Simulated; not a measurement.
# Ni3Ga3Ti3, PBE with spin-orbit coupling: a self-consistent calculation at fixed positions

Program: an electronic-structure code (development build), plane waves with its own PAW datasets. The cell matches entry 1522447 of the Crystallography Open Database, at 1.022 times its volume per atom.

## Input

Lengths are in Å, energies in eV and positions fractional. Keys for the starting density, mixing and convergence are left out.

```yaml
crystal:
  lattice:
    - [3.423426, 5.929547, 0.0]
    - [-3.423426, 5.929547, 0.0]
    - [0.0, 0.0, 3.189759]
  atoms:
    - { symbol: Ni, position: [0.0, 0.0, 0.5] }
    - { symbol: Ni, position: [0.3333, 0.3334, 0.0] }
    - { symbol: Ni, position: [0.6667, 0.6666, 0.0] }
    - { symbol: Ga, position: [0.273, 0.727, 0.0] }
    - { symbol: Ga, position: [0.727, 0.0, 0.0] }
    - { symbol: Ga, position: [0.0, 0.273, 0.0] }
    - { symbol: Ti, position: [0.615, 0.385, 0.5] }
    - { symbol: Ti, position: [0.385, 0.0, 0.5] }
    - { symbol: Ti, position: [0.0, 0.615, 0.5] }
kpoints:
  mp_grid: { grid: [3, 3, 6], shift: [0.0, 0.0, 0.0] }
magnetization:
  noncollinear: true
  spin_orbit: true
scf:
  occupations: { method: fermi_dirac }
hamiltonian:
  pseudopotentials: { kind: paw_fr }
  xc: pbe
basis:
  ecutwfc: 420
```

## Result

- Free energy: -36373.5904 eV per cell, -4041.5100 eV per atom (its zero depends on the PAW datasets)
- Energy extrapolated to zero smearing: -36373.4860 eV per cell
- Valence electrons: 129
- k-points at the start of the run: 16
- Spin: spinor wavefunctions, with every site's spin moment under 0.01 μB

Electrons near each atom are the smooth valence density's integral over a sphere (radii in Å: Ni 1.38, Ga 1.40, Ti 1.40). The spheres may overlap, only waves up to 11 Å⁻¹ are summed, and the values aren't ionic charges.

| Atom | Electrons |
|---|---|
| Ni 1 | 18.06 |
| Ni 2 | 17.89 |
| Ni 3 | 17.89 |
| Ga 4 | 12.44 |
| Ga 5 | 12.44 |
| Ga 6 | 12.44 |
| Ti 7 | 10.83 |
| Ti 8 | 10.83 |
| Ti 9 | 10.83 |

Long-wave Fourier components of the smooth valence density, as its integral over the cell times exp(-iG·r), in electrons:

| h k l | d, Å | Re | Im |
|---|---|---|---|
| 0 1 0 | 5.929 | 3.11 | 0.00 |
| 1 0 0 | 5.929 | 3.13 | 0.00 |
| 1 1 0 | 5.929 | 3.13 | 0.00 |
| 1 2 0 | 3.423 | 20.2 | 3.47 |
| 1 -1 0 | 3.423 | 20.2 | 3.47 |
| 2 1 0 | 3.423 | 20.2 | -3.47 |
| 0 0 1 | 3.190 | 19.4 | 0.00 |
| 0 2 0 | 2.965 | 0.70 | 0.00 |
| 2 0 0 | 2.965 | 0.67 | 0.00 |
| 2 2 0 | 2.965 | 0.67 | 0.00 |
| 0 1 1 | 2.809 | -16.7 | 0.00 |
| 0 1 -1 | 2.809 | -16.7 | 0.00 |
| 1 0 1 | 2.809 | -16.7 | 0.00 |
| 1 0 -1 | 2.809 | -16.7 | 0.00 |

This state isn't known to be the ground state.
